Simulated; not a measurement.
# Ba2Pt2Sb2, PBE: a self-consistent calculation at fixed positions

Program: an electronic-structure code (development build), plane waves with its own PAW datasets. The cell is a known structure type with other elements put in, then strained and with its atoms displaced. It was generated, and needn't be a real material.

## Input

Lengths are in Å, energies in eV and positions fractional. Keys for the starting density, mixing and convergence are left out.

```yaml
crystal:
  lattice:
    - [2.271121, 4.023956, -0.048278]
    - [-2.337402, 4.062223, 0.014011]
    - [-0.122155, -0.038799, 9.293984]
  atoms:
    - { symbol: Ba, position: [0.98561, 0.999282, 0.00475] }
    - { symbol: Ba, position: [0.995558, 0.992762, 0.50303] }
    - { symbol: Pt, position: [0.319161, 0.349938, 0.243596] }
    - { symbol: Pt, position: [0.667869, 0.658476, 0.755992] }
    - { symbol: Sb, position: [0.338292, 0.340447, 0.764146] }
    - { symbol: Sb, position: [0.667714, 0.675559, 0.2541] }
kpoints:
  mp_grid: { grid: [5, 5, 2], shift: [0.5, 0.0, 0.5] }
magnetization:
  spin_polarized: false
scf:
  occupations: { method: fermi_dirac }
  lower_state_search: "off"
hamiltonian:
  pseudopotentials: { kind: paw }
  xc: pbe
basis:
  ecutwfc: 420
```

## Result

- Free energy: -49919.5648 eV per cell, -8319.9275 eV per atom (its zero depends on the PAW datasets)
- Energy extrapolated to zero smearing: -49919.4782 eV per cell
- Valence electrons: 86
- k-points at the start of the run: 25
- Spin: not polarised

Electrons near each atom are the smooth valence density's integral over a sphere (radii in Å: Ba 1.40, Pt 1.40, Sb 1.40). The spheres may overlap, only waves up to 11 Å⁻¹ are summed, and the values aren't ionic charges.

| Atom | Electrons |
|---|---|
| Ba 1 | 7.40 |
| Ba 2 | 7.37 |
| Pt 3 | 16.99 |
| Pt 4 | 16.98 |
| Sb 5 | 13.25 |
| Sb 6 | 13.26 |

Long-wave Fourier components of the smooth valence density, as its integral over the cell times exp(-iG·r), in electrons:

| h k l | d, Å | Re | Im |
|---|---|---|---|
| 0 0 1 | 9.291 | 2.23 | -0.14 |
| 0 0 2 | 4.646 | -40.0 | 2.01 |
| 1 1 0 | 4.043 | -13.1 | 1.45 |
| 0 1 0 | 4.032 | -15.6 | 1.22 |
| 1 0 0 | 3.974 | -13.0 | 0.32 |
| 0 1 1 | 3.724 | -4.13 | -1.62 |
| 1 1 -1 | 3.719 | -5.40 | -0.35 |
| 1 1 1 | 3.695 | 3.94 | 2.73 |
| 1 0 -1 | 3.691 | 4.18 | 0.52 |
| 0 1 -1 | 3.673 | 2.26 | -0.86 |
| 1 0 1 | 3.618 | -5.74 | -2.06 |
| 0 0 3 | 3.097 | -4.27 | 0.16 |
| 0 1 2 | 3.074 | 28.0 | -2.07 |
| 1 1 -2 | 3.063 | 25.8 | 1.50 |

This state isn't known to be the ground state.
